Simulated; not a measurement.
# B2Yb2Rh6, PBE: a self-consistent calculation at fixed positions

Program: an electronic-structure code (development build), plane waves with its own PAW datasets. The cell matches entry 1511320 of the Crystallography Open Database, at 1.024 times its volume per atom.

## Input

Lengths are in Å, energies in eV and positions fractional. Keys for the starting density, mixing and convergence are left out.

```yaml
crystal:
  lattice:
    - [4.1725191, 0.0, 4.1725191]
    - [0.0, 4.1725191, 0.0]
    - [4.1725191, 0.0, -4.1725191]
  atoms:
    - { symbol: B, position: [0.0, 0.5, 0.5] }
    - { symbol: B, position: [0.5, 0.5, 0.0] }
    - { symbol: Yb, position: [0.0, 0.0, 0.0] }
    - { symbol: Yb, position: [0.5, 0.0, 0.5] }
    - { symbol: Rh, position: [0.25, 0.5, 0.75] }
    - { symbol: Rh, position: [0.75, 0.5, 0.25] }
    - { symbol: Rh, position: [0.0, 0.0, 0.5] }
    - { symbol: Rh, position: [0.5, 0.0, 0.0] }
    - { symbol: Rh, position: [0.25, 0.5, 0.25] }
    - { symbol: Rh, position: [0.75, 0.5, 0.75] }
kpoints:
  mp_grid: { grid: [3, 4, 3], shift: [0.0, 0.5, 0.0] }
magnetization:
  spin_polarized: true
scf:
  occupations: { method: fermi_dirac, width: 0.1294 }
hamiltonian:
  pseudopotentials: { kind: paw }
  xc: pbe
basis:
  ecutwfc: 420
```

## Result

- Free energy: -66325.4520 eV per cell, -6632.5452 eV per atom (its zero depends on the PAW datasets)
- Energy extrapolated to zero smearing: -66325.0003 eV per cell
- Valence electrons: 156
- k-points at the start of the run: 6
- Spin: collinear
- Total spin moment of the cell: about -1.2 μB

Electrons near each atom are the smooth valence density's integral over a sphere (radii in Å: B 1.15, Yb 1.40, Rh 1.40). The spheres may overlap, only waves up to 11 Å⁻¹ are summed, and the values aren't ionic charges. The spin moments are the program's own, from other spheres that don't overlap.

| Atom | Electrons | Spin moment, μB |
|---|---|---|
| B 1 | 3.48 | 0.00 |
| B 2 | 3.48 | 0.00 |
| Yb 3 | 22.15 | -0.48 |
| Yb 4 | 22.15 | -0.48 |
| Rh 5 | 16.46 | -0.02 |
| Rh 6 | 16.46 | -0.02 |
| Rh 7 | 16.46 | -0.03 |
| Rh 8 | 16.46 | -0.03 |
| Rh 9 | 16.46 | -0.02 |
| Rh 10 | 16.46 | -0.02 |

Long-wave Fourier components of the smooth valence density, as its integral over the cell times exp(-iG·r), in electrons:

| h k l | d, Å | Re | Im |
|---|---|---|---|
| 0 1 0 | 4.173 | 8.09 | 0.00 |
| 1 0 1 | 4.173 | 8.06 | 0.00 |
| 1 0 -1 | 4.173 | 8.06 | 0.00 |
| 0 0 2 | 2.950 | 13.9 | 0.00 |
| 1 1 1 | 2.950 | 13.9 | 0.00 |
| 1 1 -1 | 2.950 | 13.9 | 0.00 |
| 1 -1 1 | 2.950 | 13.9 | 0.00 |
| 1 -1 -1 | 2.950 | 13.9 | 0.00 |
| 2 0 0 | 2.950 | 13.9 | 0.00 |
| 0 1 2 | 2.409 | 77.7 | 0.00 |
| 0 1 -2 | 2.409 | 77.7 | 0.00 |
| 2 1 0 | 2.409 | 77.7 | 0.00 |
| 2 -1 0 | 2.409 | 77.7 | 0.00 |
| 0 2 0 | 2.086 | 68.3 | 0.00 |

This state isn't known to be the ground state.
